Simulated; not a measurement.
# Th2Au4In2, PBE: a self-consistent calculation at fixed positions

Program: an electronic-structure code (development build), plane waves with its own PAW datasets. The cell is strained, with displaced atoms. It was generated, and needn't be a real material.

## Input

Lengths are in Å, energies in eV and positions fractional. Keys for the starting density, mixing and convergence are left out.

```yaml
crystal:
  lattice:
    - [-3.605087, 7.215018, 3.610117]
    - [3.606747, 0.003489, 3.604799]
    - [3.608542, 3.608389, 0.001694]
  atoms:
    - { symbol: Th, position: [0.247809, 0.749654, 0.485542] }
    - { symbol: Th, position: [0.750769, 0.269653, 0.47086] }
    - { symbol: Au, position: [0.152, 0.367427, 0.249757] }
    - { symbol: Au, position: [0.601638, 0.91235, 0.23331] }
    - { symbol: Au, position: [0.362391, 0.118409, 0.792744] }
    - { symbol: Au, position: [0.88663, 0.618069, 0.751417] }
    - { symbol: In, position: [0.00359, 0.994518, 0.006532] }
    - { symbol: In, position: [0.499449, 0.499959, 0.018309] }
kpoints:
  mp_grid: { grid: [2, 4, 4], shift: [0.5, 0.5, 0.5] }
magnetization:
  spin_polarized: false
scf:
  occupations: { method: fermi_dirac }
  lower_state_search: "off"
hamiltonian:
  pseudopotentials: { kind: paw }
  xc: pbe
basis:
  ecutwfc: 420
```

## Result

- Free energy: -90265.1742 eV per cell, -11283.1468 eV per atom (its zero depends on the PAW datasets)
- Energy extrapolated to zero smearing: -90265.1076 eV per cell
- Valence electrons: 126
- k-points at the start of the run: 16
- Spin: not polarised

Electrons near each atom are the smooth valence density's integral over a sphere (radii in Å: Th 1.40, Au 1.40, In 1.40). The spheres may overlap, only waves up to 11 Å⁻¹ are summed, and the values aren't ionic charges.

| Atom | Electrons |
|---|---|
| Th 1 | 8.58 |
| Th 2 | 8.46 |
| Au 3 | 17.90 |
| Au 4 | 17.89 |
| Au 5 | 17.90 |
| Au 6 | 17.89 |
| In 7 | 11.41 |
| In 8 | 11.44 |

Long-wave Fourier components of the smooth valence density, as its integral over the cell times exp(-iG·r), in electrons:

| h k l | d, Å | Re | Im |
|---|---|---|---|
| 1 0 0 | 8.331 | -1.89 | -6.13 |
| 0 1 1 | 4.351 | 0.81 | -3.80 |
| 1 0 1 | 4.350 | -5.33 | 3.84 |
| 0 1 0 | 4.346 | 1.81 | -2.83 |
| 1 1 1 | 4.167 | 5.16 | -2.33 |
| 2 0 0 | 4.165 | 5.58 | 0.65 |
| 0 0 1 | 4.164 | 12.0 | -3.70 |
| 1 -1 0 | 4.161 | 2.98 | -2.63 |
| 1 -1 -1 | 3.607 | -24.7 | -3.29 |
| 2 0 1 | 3.607 | -24.2 | 2.70 |
| 1 1 0 | 3.605 | -25.9 | 1.13 |
| 2 1 1 | 3.311 | 3.08 | -4.16 |
| 1 0 -1 | 3.309 | -1.75 | -6.89 |
| 2 -1 0 | 3.308 | 6.01 | -10.7 |

This state isn't known to be the ground state.
